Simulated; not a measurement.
# Sn3La3Ag3, r2SCAN: a self-consistent calculation at fixed positions

Program: an electronic-structure code (development build), plane waves with its own PAW datasets. The cell is a known structure type with other elements put in, then strained and with its atoms displaced. It was generated, and needn't be a real material.

## Input

Lengths are in Å, energies in eV and positions fractional. Keys for the starting density, mixing and convergence are left out.

```yaml
crystal:
  lattice:
    - [7.655447, -0.022102, -0.000447]
    - [-3.846865, 6.768215, -0.04956]
    - [-0.000262, -0.033735, 4.500776]
  atoms:
    - { symbol: Sn, position: [0.006651, 0.011681, 0.977487] }
    - { symbol: La, position: [0.586817, 0.013624, 0.972735] }
    - { symbol: La, position: [0.38421, 0.383152, 0.962234] }
    - { symbol: La, position: [0.01549, 0.579379, 0.007671] }
    - { symbol: Sn, position: [0.328723, 0.6668, 0.530687] }
    - { symbol: Sn, position: [0.666317, 0.321891, 0.527753] }
    - { symbol: Ag, position: [0.234761, 0.992531, 0.510677] }
    - { symbol: Ag, position: [0.777084, 0.752734, 0.510947] }
    - { symbol: Ag, position: [0.99969, 0.253955, 0.501484] }
kpoints:
  mp_grid: { grid: [3, 3, 4], shift: [0.5, 0.5, 0.0] }
magnetization:
  spin_polarized: false
scf:
  occupations: { method: fermi_dirac }
  lower_state_search: "off"
hamiltonian:
  pseudopotentials: { kind: paw }
  xc: r2scan
basis:
  ecutwfc: 500
```

## Result

- Free energy: -59726.7092 eV per cell, -6636.3010 eV per atom (its zero depends on the PAW datasets)
- Energy extrapolated to zero smearing: -59726.6835 eV per cell
- Valence electrons: 132
- k-points at the start of the run: 19
- Spin: not polarised

Electrons near each atom are the smooth valence density's integral over a sphere (radii in Å: Sn 1.40, La 1.40, Ag 1.40). The spheres may overlap, only waves up to 11 Å⁻¹ are summed, and the values aren't ionic charges.

| Atom | Electrons |
|---|---|
| Sn 1 | 12.43 |
| La 2 | 8.22 |
| La 3 | 8.24 |
| La 4 | 8.21 |
| Sn 5 | 12.48 |
| Sn 6 | 12.49 |
| Ag 7 | 18.10 |
| Ag 8 | 18.01 |
| Ag 9 | 18.11 |

Long-wave Fourier components of the smooth valence density, as the integral over the cell of the density times exp(-iG·r), in electrons:

| h k l | d, Å | Re | Im |
|---|---|---|---|
| 0 1 0 | 6.756 | 12.5 | -2.90 |
| 1 -1 0 | 6.677 | 9.40 | -1.57 |
| 1 0 0 | 6.644 | 16.9 | -2.94 |
| 0 0 1 | 4.500 | -37.9 | 10.2 |
| 1 -2 0 | 3.892 | 7.14 | -19.8 |
| 1 1 0 | 3.873 | 8.32 | -14.5 |
| 2 -1 0 | 3.828 | 12.8 | 16.1 |
| 0 1 -1 | 3.772 | 0.67 | -3.35 |
| 1 -1 1 | 3.744 | 1.15 | 3.68 |
| 1 0 -1 | 3.739 | -3.10 | 0.57 |
| 0 1 1 | 3.720 | 1.03 | -1.56 |
| 1 -1 -1 | 3.720 | 0.63 | 1.38 |
| 1 0 1 | 3.713 | -1.93 | -3.43 |
| 0 2 0 | 3.378 | -7.32 | 0.22 |

This state isn't known to be the ground state.
